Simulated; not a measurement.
# Se4Er4F4, a composed functional: a self-consistent calculation at fixed positions

Program: an electronic-structure code (development build), plane waves with its own PAW datasets. The cell is a known structure type with other elements put in, at an estimated volume. It was generated, and needn't be a real material.

## Input

Lengths are in Å, energies in eV and positions fractional. Keys for the starting density, mixing and convergence are left out.

```yaml
crystal:
  lattice:
    - [9.771356, 0.0, 0.0]
    - [0.0, 6.224409, 0.0]
    - [0.0, 0.0, 4.022108]
  atoms:
    - { symbol: Se, position: [0.4216, 0.2332, 0.25] }
    - { symbol: Se, position: [0.5784, 0.7668, 0.75] }
    - { symbol: Se, position: [0.9216, 0.2668, 0.25] }
    - { symbol: Se, position: [0.0784, 0.7332, 0.75] }
    - { symbol: Er, position: [0.1647, 0.0328, 0.25] }
    - { symbol: Er, position: [0.8353, 0.9672, 0.75] }
    - { symbol: Er, position: [0.6647, 0.4672, 0.25] }
    - { symbol: Er, position: [0.3353, 0.5328, 0.75] }
    - { symbol: F, position: [0.469, 0.096, 0.75] }
    - { symbol: F, position: [0.531, 0.904, 0.25] }
    - { symbol: F, position: [0.969, 0.404, 0.75] }
    - { symbol: F, position: [0.031, 0.596, 0.25] }
kpoints:
  mp_grid: { grid: [2, 3, 5], shift: [0.0, 0.5, 0.5] }
magnetization:
  spin_polarized: false
scf:
  occupations: { method: fermi_dirac }
  lower_state_search: "off"
hamiltonian:
  pseudopotentials: { kind: paw }
  xc:
    exchange: { pbe: { weight: 1.0, kappa: 0.75, mu: 0.1098 } }
    correlation: lda
total_charge: -1
basis:
  ecutwfc: 420
```

## Result

- Free energy: -73086.8441 eV per cell, -6090.5703 eV per atom (its zero depends on the PAW datasets)
- Energy extrapolated to zero smearing: -73085.7416 eV per cell
- Valence electrons: 181
- k-points at the start of the run: 12
- Spin: not polarised

Electrons near each atom are the smooth valence density's integral over a sphere (radii in Å: Se 1.40, Er 1.40, F 0.96). The spheres may overlap, only waves up to 11 Å⁻¹ are summed, and the values aren't ionic charges.

| Atom | Electrons |
|---|---|
| Se 1 | 15.21 |
| Se 2 | 15.21 |
| Se 3 | 15.21 |
| Se 4 | 15.21 |
| Er 5 | 20.10 |
| Er 6 | 20.10 |
| Er 7 | 20.10 |
| Er 8 | 20.10 |
| F 9 | 6.70 |
| F 10 | 6.70 |
| F 11 | 6.70 |
| F 12 | 6.70 |

Long-wave Fourier components of the smooth valence density, as its integral over the cell times exp(-iG·r), in electrons:

| h k l | d, Å | Re | Im |
|---|---|---|---|
| 1 1 0 | 5.250 | 11.4 | 0.00 |
| 1 -1 0 | 5.250 | 11.4 | 0.00 |
| 2 0 0 | 4.886 | 19.2 | 0.00 |
| 2 1 0 | 3.843 | 35.1 | 0.00 |
| 2 -1 0 | 3.843 | -35.1 | 0.00 |
| 0 1 1 | 3.378 | -46.7 | 0.00 |
| 0 1 -1 | 3.378 | 46.7 | 0.00 |
| 1 1 1 | 3.193 | -49.7 | 0.00 |
| 1 1 -1 | 3.193 | 49.7 | 0.00 |
| 1 -1 1 | 3.193 | -49.7 | 0.00 |
| 1 -1 -1 | 3.193 | 49.7 | 0.00 |
| 0 2 0 | 3.112 | 19.2 | 0.00 |
| 2 0 1 | 3.105 | -23.6 | 0.00 |
| 2 0 -1 | 3.105 | 23.6 | 0.00 |

This state isn't known to be the ground state.
